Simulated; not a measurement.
# SiAg4, a composed functional: a self-consistent calculation at fixed positions

Program: an electronic-structure code (development build), plane waves with its own PAW datasets. The system is an isolated atom, molecule or cluster in a periodic box.

## Input

Lengths are in Å, energies in eV and positions fractional. Keys for the starting density, mixing and convergence are left out.

```yaml
crystal:
  lattice:
    - [11.29632, 0.0, 0.0]
    - [0.0, 11.29632, 0.0]
    - [0.0, 0.0, 11.29632]
  atoms:
    - { symbol: Si, position: [0.5, 0.5, 0.5] }
    - { symbol: Ag, position: [0.678113879, 0.5, 0.617129235] }
    - { symbol: Ag, position: [0.5, 0.678113879, 0.617129235] }
    - { symbol: Ag, position: [0.5, 0.321886121, 0.617129235] }
    - { symbol: Ag, position: [0.321886121, 0.5, 0.617129235] }
kpoints:
  mp_grid: { grid: [1, 1, 1], shift: [0.0, 0.0, 0.0] }
magnetization:
  spin_polarized: false
scf:
  occupations: { method: fermi_dirac }
  lower_state_search: "off"
hamiltonian:
  pseudopotentials: { kind: paw }
  xc: { exchange: { b88: 0.62, rpbe: 0.38 }, correlation: pbe }
basis:
  ecutwfc: 420
```

## Result

- Free energy: -31053.3441 eV per cell, -6210.6688 eV per atom (its zero depends on the PAW datasets)
- Energy extrapolated to zero smearing: -31053.3441 eV per cell
- Valence electrons: 80
- k-points at the start of the run: 1
- Spin: not polarised

Electrons near each atom are the smooth valence density's integral over a sphere (radii in Å: Si 1.40, Ag 1.40). The spheres may overlap, only waves up to 11 Å⁻¹ are summed, and the values aren't ionic charges.

| Atom | Electrons |
|---|---|
| Si 1 | 3.35 |
| Ag 2 | 18.00 |
| Ag 3 | 18.00 |
| Ag 4 | 18.00 |
| Ag 5 | 18.00 |

Long-wave Fourier components of the smooth valence density, as its integral over the cell times exp(-iG·r), in electrons:

| h k l | d, Å | Re | Im |
|---|---|---|---|
| 0 0 1 | 11.296 | -58.2 | 49.2 |
| 0 1 0 | 11.296 | -56.6 | 0.00 |
| 1 0 0 | 11.296 | -56.6 | 0.00 |
| 0 1 1 | 7.988 | 41.3 | -34.3 |
| 0 1 -1 | 7.988 | 41.3 | 34.3 |
| 1 0 1 | 7.988 | 41.3 | -34.3 |
| 1 0 -1 | 7.988 | 41.3 | 34.3 |
| 1 1 0 | 7.988 | 34.7 | 0.00 |
| 1 -1 0 | 7.988 | 34.7 | 0.00 |
| 1 1 1 | 6.522 | -25.5 | 20.4 |
| 1 1 -1 | 6.522 | -25.5 | -20.4 |
| 1 -1 1 | 6.522 | -25.5 | 20.4 |
| 1 -1 -1 | 6.522 | -25.5 | -20.4 |
| 0 0 2 | 5.648 | 9.50 | -66.4 |

This state isn't known to be the ground state.
